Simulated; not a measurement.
# Cr2O4H2, PBE +U with spin-orbit coupling: a self-consistent calculation at fixed positions

Program: an electronic-structure code (development build), plane waves with its own PAW datasets. The cell is strained, with displaced atoms. It was generated, and needn't be a real material.

## Input

Lengths are in Å, energies in eV and positions fractional. Keys for the starting density, mixing and convergence are left out.

```yaml
crystal:
  lattice:
    - [4.932084, 0.013625, 0.077114]
    - [0.012038, 4.340092, 0.039708]
    - [0.046907, 0.027338, 2.950912]
  atoms:
    - { symbol: Cr, position: [0.99912, 0.262287, 0.003516], spin: 3, spin_axis: [0.45566, 0.0094, 0.89011] }
    - { symbol: Cr, position: [0.488079, 0.739903, 0.50281], spin: 3, spin_axis: [0.43851, -0.00714, -0.8987] }
    - { symbol: O, position: [0.340242, 0.517852, 0.02255] }
    - { symbol: O, position: [0.85089, 0.489104, 0.516249] }
    - { symbol: O, position: [0.630936, 0.001952, 0.985508] }
    - { symbol: O, position: [0.134991, 0.984638, 0.506991] }
    - { symbol: H, position: [0.477474, 0.218484, 0.999524] }
    - { symbol: H, position: [0.974898, 0.779499, 0.489543] }
kpoints:
  mp_grid: { grid: [4, 4, 6], shift: [0.0, 0.0, 0.0] }
magnetization:
  noncollinear: true
  spin_orbit: true
scf:
  occupations: { method: fermi_dirac }
hamiltonian:
  pseudopotentials: { kind: paw_fr }
  xc: pbe
  hubbard:
    projectors: all-electron-ortho-atomic
    sites: [{ species: Cr, l: d, u: 2.46, j: 0.85 }]
basis:
  ecutwfc: 420
```

## Result

- Free energy: -9058.2194 eV per cell, -1132.2774 eV per atom (its zero depends on the PAW datasets)
- Energy extrapolated to zero smearing: -9058.2194 eV per cell
- Valence electrons: 54
- k-points at the start of the run: 96
- Spin: spinor wavefunctions
- Total spin moment of the cell: about (1.1, -0.7, -0.4) μB

Electrons near each atom are the smooth valence density's integral over a sphere (radii in Å: Cr 1.40, O 0.95, H 0.66). The spheres may overlap, only waves up to 11 Å⁻¹ are summed, and the values aren't ionic charges. The spin moments are the program's own, under a smooth weight round each atom that overlaps its neighbours', so an atom can show some of a neighbour's spin and they needn't add up to the total.

| Atom | Electrons | Spin moment (x, y, z), μB |
|---|---|---|
| Cr 1 | 14.02 | -0.71, -2.40, 0.12 |
| Cr 2 | 14.13 | 1.68, 1.80, -0.46 |
| O 3 | 5.80 | 0.20, 0.14, -0.06 |
| O 4 | 5.79 | -0.04, -0.26, 0.00 |
| O 5 | 5.79 | 0.15, 0.13, -0.04 |
| O 6 | 5.80 | 0.00, -0.16, -0.01 |
| H 7 | 0.70 | 0.03, 0.01, -0.01 |
| H 8 | 0.72 | 0.01, -0.03, -0.01 |

Eigenvalues of the Hubbard occupation matrices (spin and orbital together):

- Cr 1 3d: 0.08 0.08 0.09 0.26 0.28 0.29 0.31 0.98 0.98 0.99
- Cr 2 3d: 0.07 0.09 0.09 0.26 0.28 0.29 0.31 0.98 0.98 0.99

Long-wave Fourier components of the smooth valence density, as the integral over the cell of the density times exp(-iG·r), in electrons:

| h k l | d, Å | Re | Im |
|---|---|---|---|
| 1 0 0 | 4.930 | 0.23 | -1.10 |
| 0 1 0 | 4.340 | -1.31 | 0.69 |
| 1 1 0 | 3.266 | 1.22 | -18.3 |
| 1 -1 0 | 3.249 | -2.25 | 18.5 |
| 0 0 1 | 2.949 | -0.04 | 0.35 |
| 1 0 1 | 2.567 | 4.98 | -0.07 |
| 1 0 -1 | 2.497 | 6.73 | -0.18 |
| 2 0 0 | 2.465 | 13.3 | 1.02 |
| 0 1 1 | 2.460 | -0.30 | -15.9 |
| 0 1 -1 | 2.419 | 0.15 | -17.0 |
| 1 1 1 | 2.228 | -1.98 | 9.88 |
| 1 -1 1 | 2.192 | -0.69 | 10.2 |
| 1 -1 -1 | 2.176 | -1.90 | 11.2 |
| 0 2 0 | 2.170 | -1.59 | 0.47 |

This state isn't known to be the ground state.
